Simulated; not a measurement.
# Sb4Ti2, HSE06: a self-consistent calculation at fixed positions

Program: an electronic-structure code (development build), plane waves with its own PAW datasets. The cell matches entry 8100156 of the Crystallography Open Database, at 1.047 times its volume per atom.

## Input

Lengths are in Å, energies in eV and positions fractional. Keys for the starting density, mixing and convergence are left out.

```yaml
crystal:
  lattice:
    - [-3.378108, 3.378108, 2.948685]
    - [3.378108, -3.378108, 2.948685]
    - [3.378108, 3.378108, -2.948685]
  atoms:
    - { symbol: Sb, position: [0.65159, 0.15159, 0.80318] }
    - { symbol: Sb, position: [0.15159, 0.34841, 0.5] }
    - { symbol: Sb, position: [0.34841, 0.84841, 0.19682] }
    - { symbol: Sb, position: [0.84841, 0.65159, 0.5] }
    - { symbol: Ti, position: [0.25, 0.25, 0.0], spin: 1.0 }
    - { symbol: Ti, position: [0.75, 0.75, 0.0], spin: 1.0 }
kpoints:
  mp_grid: { grid: [2, 2, 2], shift: [0, 0, 0] }
magnetization:
  spin_polarized: true
scf:
  occupations: { method: fermi_dirac }
hamiltonian:
  pseudopotentials: { kind: paw }
  xc: hse06
basis:
  ecutwfc: 420
```

## Result

The hybrid ran on the mesh above. Its free energy and density were then corrected to a 4×4×4 mesh, by adding the change that a PBE run showed between the two meshes.

- Free energy: -30955.5920 eV per cell, -5159.2653 eV per atom (its zero depends on the PAW datasets)
- Valence electrons: 84
- k-points at the start of the run: 4
- Spin: collinear, with every site's spin moment under 0.01 μB

Electrons near each atom are the smooth valence density's integral over a sphere (radii in Å: Sb 1.40, Ti 1.40). The spheres may overlap, only waves up to 11 Å⁻¹ are summed, and the values aren't ionic charges.

| Atom | Electrons |
|---|---|
| Sb 1 | 13.12 |
| Sb 2 | 13.12 |
| Sb 3 | 13.12 |
| Sb 4 | 13.12 |
| Ti 5 | 10.76 |
| Ti 6 | 10.76 |

Long-wave Fourier components of the smooth valence density, as its integral over the cell times exp(-iG·r), in electrons:

| h k l | d, Å | Re | Im |
|---|---|---|---|
| 1 -1 0 | 4.777 | 3.26 | 0.00 |
| 0 0 1 | 4.777 | 3.26 | 0.00 |
| 1 -1 -1 | 3.378 | 3.10 | 0.00 |
| 1 -1 1 | 3.378 | 3.10 | 0.00 |
| 1 1 -1 | 2.949 | 20.8 | 0.00 |
| 0 1 1 | 2.689 | 24.8 | 0.00 |
| 1 -2 0 | 2.689 | -24.8 | 0.00 |
| 1 -2 1 | 2.689 | 24.8 | 0.00 |
| 2 -1 0 | 2.689 | 24.8 | 0.00 |
| 2 -1 -1 | 2.689 | -24.8 | 0.00 |
| 0 1 -2 | 2.689 | -24.8 | 0.00 |
| 1 0 1 | 2.689 | -24.8 | 0.00 |
| 1 0 -2 | 2.689 | 24.8 | 0.00 |
| 0 2 -1 | 2.509 | -22.3 | 0.00 |

This state isn't known to be the ground state.
